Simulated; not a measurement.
# OsF6Tl, RPBE with spin-orbit coupling: a self-consistent calculation at fixed positions

Program: an electronic-structure code (development build), plane waves with its own PAW datasets. The cell is a known structure type with other elements put in, at an estimated volume. It was generated, and needn't be a real material.

## Input

Lengths are in Å, energies in eV and positions fractional. Keys for the starting density, mixing and convergence are left out.

```yaml
crystal:
  lattice:
    - [4.8286233, 0.0, 0.0]
    - [-0.60351493, 4.79075669, 0.0]
    - [-0.60351493, -0.68430826, 4.74163848]
  atoms:
    - { symbol: Os, position: [0.0, 0.0, 0.0], spin: 2, spin_axis: [-0.12499, -0.14172, 0.98198] }
    - { symbol: F, position: [0.717, 0.789, 0.103] }
    - { symbol: F, position: [0.103, 0.717, 0.789] }
    - { symbol: F, position: [0.789, 0.103, 0.717] }
    - { symbol: F, position: [0.283, 0.211, 0.897] }
    - { symbol: F, position: [0.897, 0.283, 0.211] }
    - { symbol: F, position: [0.211, 0.897, 0.283] }
    - { symbol: Tl, position: [0.5, 0.5, 0.5] }
kpoints:
  mp_grid: { grid: [4, 4, 4], shift: [0.0, 0.0, 0.0] }
magnetization:
  noncollinear: true
  spin_orbit: true
scf:
  occupations: { method: fermi_dirac }
hamiltonian:
  pseudopotentials: { kind: paw_fr }
  xc: rpbe
basis:
  ecutwfc: 420
```

## Result

- Free energy: -27779.7977 eV per cell, -3472.4747 eV per atom (its zero depends on the PAW datasets)
- Energy extrapolated to zero smearing: -27779.7955 eV per cell
- Valence electrons: 71
- k-points at the start of the run: 36
- Spin: spinor wavefunctions
- Total spin moment of the cell: about (1.4, 1.6, 1.8) μB

Electrons near each atom are the smooth valence density's integral over a sphere (radii in Å: Os 1.40, F 0.96, Tl 1.40). The spheres may overlap, only waves up to 11 Å⁻¹ are summed, and the values aren't ionic charges. The spin moments are the program's own, under a smooth weight round each atom that overlaps its neighbours', so an atom can show some of a neighbour's spin and they needn't add up to the total.

| Atom | Electrons | Spin moment (x, y, z), μB |
|---|---|---|
| Os 1 | 17.72 | 0.82, 0.94, 1.08 |
| F 2 | 6.87 | 0.16, 0.19, 0.23 |
| F 3 | 6.87 | 0.18, 0.19, 0.22 |
| F 4 | 6.87 | 0.17, 0.20, 0.21 |
| F 5 | 6.87 | 0.16, 0.19, 0.23 |
| F 6 | 6.87 | 0.18, 0.19, 0.22 |
| F 7 | 6.87 | 0.17, 0.20, 0.21 |
| Tl 8 | 11.14 | 0.00, 0.00, 0.01 |

Long-wave Fourier components of the smooth valence density, as its integral over the cell times exp(-iG·r), in electrons:

| h k l | d, Å | Re | Im |
|---|---|---|---|
| 0 0 1 | 4.742 | 13.0 | 0.00 |
| 1 0 0 | 4.742 | 13.0 | 0.00 |
| 0 1 0 | 4.742 | 13.0 | 0.00 |
| 1 0 -1 | 3.621 | 15.6 | 0.00 |
| 1 -1 0 | 3.621 | 15.6 | 0.00 |
| 0 1 -1 | 3.621 | 15.6 | 0.00 |
| 0 1 1 | 3.136 | 18.7 | 0.00 |
| 1 0 1 | 3.136 | 18.7 | 0.00 |
| 1 1 0 | 3.136 | 18.7 | 0.00 |
| 1 -1 -1 | 2.878 | 8.41 | 0.00 |
| 1 -1 1 | 2.878 | 8.41 | 0.00 |
| 1 1 -1 | 2.878 | 8.41 | 0.00 |
| 1 1 1 | 2.414 | -20.5 | 0.00 |
| 0 0 2 | 2.371 | -2.34 | 0.00 |

This state isn't known to be the ground state.
